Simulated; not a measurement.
# LiSnMn, RPBE: a self-consistent calculation at fixed positions

Program: an electronic-structure code (development build), plane waves with its own PAW datasets. The cell is a known structure type with other elements put in, then strained and with its atoms displaced. It was generated, and needn't be a real material.

## Input

Lengths are in Å, energies in eV and positions fractional. Keys for the starting density, mixing and convergence are left out.

```yaml
crystal:
  lattice:
    - [0.005733, 3.133683, 3.12567]
    - [3.126128, 0.012742, 3.118661]
    - [3.141575, 3.14212, -0.002704]
  atoms:
    - { symbol: Li, position: [0.499714, 0.431502, 0.540722] }
    - { symbol: Sn, position: [0.062377, 0.924547, 0.001535] }
    - { symbol: Mn, position: [0.231354, 0.24439, 0.249381] }
kpoints:
  mp_grid: { grid: [5, 5, 5], shift: [0.5, 0.0, 0.0] }
magnetization:
  spin_polarized: false
scf:
  occupations: { method: methfessel_paxton, width: 0.0227 }
  lower_state_search: "off"
hamiltonian:
  pseudopotentials: { kind: paw }
  xc: rpbe
basis:
  ecutwfc: 420
```

## Result

- Free energy: -10139.4914 eV per cell, -3379.8305 eV per atom (its zero depends on the PAW datasets)
- Energy extrapolated to zero smearing: -10139.4914 eV per cell
- Valence electrons: 32
- k-points at the start of the run: 63
- Spin: not polarised

Electrons near each atom are the smooth valence density's integral over a sphere (radii in Å: Li 1.40, Sn 1.40, Mn 1.40). The spheres may overlap, only waves up to 11 Å⁻¹ are summed, and the values aren't ionic charges.

| Atom | Electrons |
|---|---|
| Li 1 | 2.75 |
| Sn 2 | 12.35 |
| Mn 3 | 14.36 |

Long-wave Fourier components of the smooth valence density, as its integral over the cell times exp(-iG·r), in electrons:

| h k l | d, Å | Re | Im |
|---|---|---|---|
| 0 0 1 | 3.623 | 7.53 | -11.0 |
| 1 1 1 | 3.619 | 5.60 | 11.7 |
| 1 0 0 | 3.610 | 8.04 | -15.0 |
| 0 1 0 | 3.599 | 6.83 | -8.01 |
| 1 0 1 | 3.131 | -1.03 | -5.12 |
| 0 1 1 | 3.131 | -1.29 | 3.72 |
| 1 1 0 | 3.123 | -0.46 | -0.13 |
| 1 1 2 | 2.222 | 15.7 | 1.58 |
| 1 0 -1 | 2.215 | 15.3 | -0.90 |
| 2 1 1 | 2.213 | 15.2 | 0.65 |
| 0 1 -1 | 2.210 | 14.6 | 3.98 |
| 1 2 1 | 2.208 | 14.4 | 5.50 |
| 1 -1 0 | 2.207 | 13.5 | -4.48 |
| 0 1 2 | 1.893 | 2.61 | 9.34 |

This state isn't known to be the ground state.
